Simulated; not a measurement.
# Li4Pd2O4, PBE: a self-consistent calculation at fixed positions

Program: an electronic-structure code (development build), plane waves with its own PAW datasets. The cell is a crystal's, with a point defect. It was generated, and needn't be a real material. It carries a charge of -2 e.

## Input

Lengths are in Å, energies in eV and positions fractional. Keys for the starting density, mixing and convergence are left out.

```yaml
crystal:
  lattice:
    - [0.158676, 5.785884, -0.094791]
    - [3.87619, 0.099739, -0.027369]
    - [2.011989, 1.570851, -4.877834]
  atoms:
    - { symbol: Li, position: [0.989283, 0.976607, 0.008599] }
    - { symbol: Pd, position: [0.505329, 0.984963, 0.012976] }
    - { symbol: Li, position: [0.121639, 0.252921, 0.455474] }
    - { symbol: Li, position: [0.639372, 0.268762, 0.466227] }
    - { symbol: Li, position: [0.368444, 0.709747, 0.537473] }
    - { symbol: Pd, position: [0.866666, 0.747859, 0.526872] }
    - { symbol: O, position: [0.322735, 0.127863, 0.724327] }
    - { symbol: O, position: [0.819631, 0.136217, 0.723383] }
    - { symbol: O, position: [0.16318, 0.85761, 0.276546] }
    - { symbol: O, position: [0.687141, 0.865999, 0.279138] }
kpoints:
  mp_grid: { grid: [4, 5, 4], shift: [0.5, 0.5, 0.0] }
magnetization:
  spin_polarized: false
scf:
  occupations: { method: gaussian, width: 0.0638 }
hamiltonian:
  pseudopotentials: { kind: paw }
  xc: pbe
total_charge: -2
basis:
  ecutwfc: 420
```

## Result

- Free energy: -17015.0231 eV per cell, -1701.5023 eV per atom (its zero depends on the PAW datasets)
- Energy extrapolated to zero smearing: -17015.0231 eV per cell
- Valence electrons: 74
- k-points at the start of the run: 40
- Spin: not polarised

Electrons near each atom are the smooth valence density's integral over a sphere (radii in Å: Li 1.40, Pd 1.40, O 0.95). The spheres may overlap, only waves up to 11 Å⁻¹ are summed, and the values aren't ionic charges.

| Atom | Electrons |
|---|---|
| Li 1 | 4.02 |
| Pd 2 | 17.99 |
| Li 3 | 3.92 |
| Li 4 | 4.08 |
| Li 5 | 3.68 |
| Pd 6 | 18.53 |
| O 7 | 5.73 |
| O 8 | 5.81 |
| O 9 | 5.91 |
| O 10 | 5.89 |

Long-wave Fourier components of the smooth valence density, as the integral over the cell of the density times exp(-iG·r), in electrons:

| h k l | d, Å | Re | Im |
|---|---|---|---|
| 1 0 0 | 5.490 | -3.54 | 11.1 |
| 0 0 1 | 4.838 | -8.14 | 0.75 |
| 1 0 1 | 4.372 | -21.7 | -7.32 |
| 0 1 1 | 3.611 | 25.0 | -10.6 |
| 0 1 0 | 3.579 | 27.3 | 12.8 |
| 1 1 1 | 3.267 | -3.27 | -7.91 |
| 1 0 -1 | 3.170 | -16.3 | -8.57 |
| 1 -1 0 | 3.103 | -1.91 | -5.50 |
| 1 1 0 | 2.903 | -15.9 | 6.72 |
| 1 -1 -1 | 2.817 | -17.2 | 5.93 |
| 2 0 1 | 2.792 | -0.56 | -11.0 |
| 2 0 0 | 2.745 | 0.86 | 8.44 |
| 1 1 2 | 2.547 | -12.1 | 7.74 |
| 1 0 2 | 2.525 | -1.51 | 6.52 |

This state isn't known to be the ground state.
